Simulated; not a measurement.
# CuHg2Tm, PBE: a self-consistent calculation at fixed positions

Program: an electronic-structure code (development build), plane waves with its own PAW datasets. The cell is disordered. It was generated, and needn't be a real material.

## Input

Lengths are in Å, energies in eV and positions fractional. Keys for the starting density, mixing and convergence are left out.

```yaml
crystal:
  lattice:
    - [4.124948, -0.454828, -0.042865]
    - [0.513586, 3.79661, 0.070258]
    - [0.388955, 0.590302, 4.23062]
  atoms:
    - { symbol: Cu, position: [0.378335, 0.132483, 0.112893] }
    - { symbol: Hg, position: [0.831484, 0.267752, 0.587839] }
    - { symbol: Hg, position: [0.347435, 0.629816, 0.544798] }
    - { symbol: Tm, position: [0.89673, 0.691603, 0.027196] }
kpoints:
  mp_grid: { grid: [4, 5, 4], shift: [0.0, 0.0, 0.0] }
magnetization:
  spin_polarized: false
scf:
  occupations: { method: fermi_dirac }
  lower_state_search: "off"
hamiltonian:
  pseudopotentials: { kind: paw }
  xc: pbe
basis:
  ecutwfc: 420
```

## Result

- Free energy: -47160.5673 eV per cell, -11790.1418 eV per atom (its zero depends on the PAW datasets)
- Energy extrapolated to zero smearing: -47160.3861 eV per cell
- Valence electrons: 82
- k-points at the start of the run: 42
- Spin: not polarised

Electrons near each atom are the smooth valence density's integral over a sphere (radii in Å: Cu 1.40, Hg 1.40, Tm 1.40). The spheres may overlap, only waves up to 11 Å⁻¹ are summed, and the values aren't ionic charges.

| Atom | Electrons |
|---|---|
| Cu 1 | 18.71 |
| Hg 2 | 19.13 |
| Hg 3 | 19.10 |
| Tm 4 | 21.30 |

Long-wave Fourier components of the smooth valence density, as its integral over the cell times exp(-iG·r), in electrons:

| h k l | d, Å | Re | Im |
|---|---|---|---|
| 0 0 1 | 4.221 | 2.66 | -1.41 |
| 1 0 0 | 4.141 | 1.57 | 0.61 |
| 0 1 0 | 3.778 | -7.31 | 0.91 |
| 0 1 1 | 3.080 | 11.0 | -0.34 |
| 1 0 1 | 3.052 | -1.71 | 8.34 |
| 1 0 -1 | 2.869 | 13.5 | -3.59 |
| 1 1 0 | 2.810 | -5.79 | 3.73 |
| 1 -1 0 | 2.772 | -8.55 | -12.6 |
| 0 1 -1 | 2.609 | 10.8 | 15.1 |
| 1 1 1 | 2.541 | -34.7 | 30.0 |
| 1 -1 -1 | 2.407 | 29.1 | -29.2 |
| 1 -1 1 | 2.236 | -1.78 | -38.8 |
| 1 1 -1 | 2.179 | -38.1 | -5.47 |
| 0 0 2 | 2.111 | 24.2 | -27.7 |

This state isn't known to be the ground state.
